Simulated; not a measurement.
# NdAs, PBE +U: a self-consistent calculation at fixed positions

Program: an electronic-structure code (development build), plane waves with its own PAW datasets. The cell is a known structure type with other elements put in, at an estimated volume. It was generated, and needn't be a real material.

## Input

Lengths are in Å, energies in eV and positions fractional. Keys for the starting density, mixing and convergence are left out.

```yaml
crystal:
  lattice:
    - [0.0, 2.92401921, 2.92401921]
    - [2.92401921, 0.0, 2.92401921]
    - [2.92401921, 2.92401921, 0.0]
  atoms:
    - { symbol: Nd, position: [0.0, 0.0, 0.0], spin: 3.0 }
    - { symbol: As, position: [0.5, 0.5, 0.5] }
kpoints:
  mp_grid: { grid: [5, 5, 5], shift: [0.0, 0.0, 0.0] }
magnetization:
  spin_polarized: true
scf:
  occupations: { method: gaussian, width: 0.0298 }
hamiltonian:
  pseudopotentials: { kind: paw }
  xc: pbe
  hubbard:
    projectors: all-electron-ortho-atomic
    sites: [{ species: Nd, l: f, u_eff: 3.24 }]
basis:
  ecutwfc: 420
```

## Result

- Free energy: -12189.4555 eV per cell, -6094.7277 eV per atom (its zero depends on the PAW datasets)
- Energy extrapolated to zero smearing: -12189.4555 eV per cell
- Valence electrons: 29
- k-points at the start of the run: 63 (the crystal's symmetry wasn't imposed)
- Spin: collinear
- Total spin moment of the cell: about 3.0 μB

Electrons near each atom are the smooth valence density's integral over a sphere (radii in Å: Nd 1.40, As 1.40). The spheres may overlap, only waves up to 11 Å⁻¹ are summed, and the values aren't ionic charges. The spin moments are the program's own, from other spheres that don't overlap.

| Atom | Electrons | Spin moment, μB |
|---|---|---|
| Nd 1 | 11.54 | 2.98 |
| As 2 | 14.29 | -0.08 |

Eigenvalues of the Hubbard occupation matrices (spin up; spin down):

- Nd 1 4f: 0.00 0.03 0.03 0.03 1.00 1.00 1.00; 0.00 0.01 0.01 0.01 0.01 0.01 0.01

Long-wave Fourier components of the smooth valence density, as its integral over the cell times exp(-iG·r), in electrons:

| h k l | d, Å | Re | Im |
|---|---|---|---|
| 0 0 1 | 3.376 | -3.45 | 0.00 |
| 0 1 0 | 3.376 | -3.45 | 0.00 |
| 1 0 0 | 3.376 | -3.45 | 0.00 |
| 1 1 1 | 3.376 | -3.45 | 0.00 |
| 0 1 1 | 2.924 | 16.2 | 0.00 |
| 1 0 1 | 2.924 | 16.2 | 0.00 |
| 1 1 0 | 2.924 | 16.2 | 0.00 |
| 0 1 -1 | 2.068 | 10.8 | 0.00 |
| 1 0 -1 | 2.068 | 10.8 | 0.00 |
| 1 1 2 | 2.068 | 10.8 | 0.00 |
| 1 2 1 | 2.068 | 10.8 | 0.00 |
| 1 -1 0 | 2.068 | 10.8 | 0.00 |
| 2 1 1 | 2.068 | 10.8 | 0.00 |
| 0 1 2 | 1.763 | -3.99 | 0.00 |

This state isn't known to be the ground state. An open f shell has many self-consistent states, and a run often ends in a higher one.
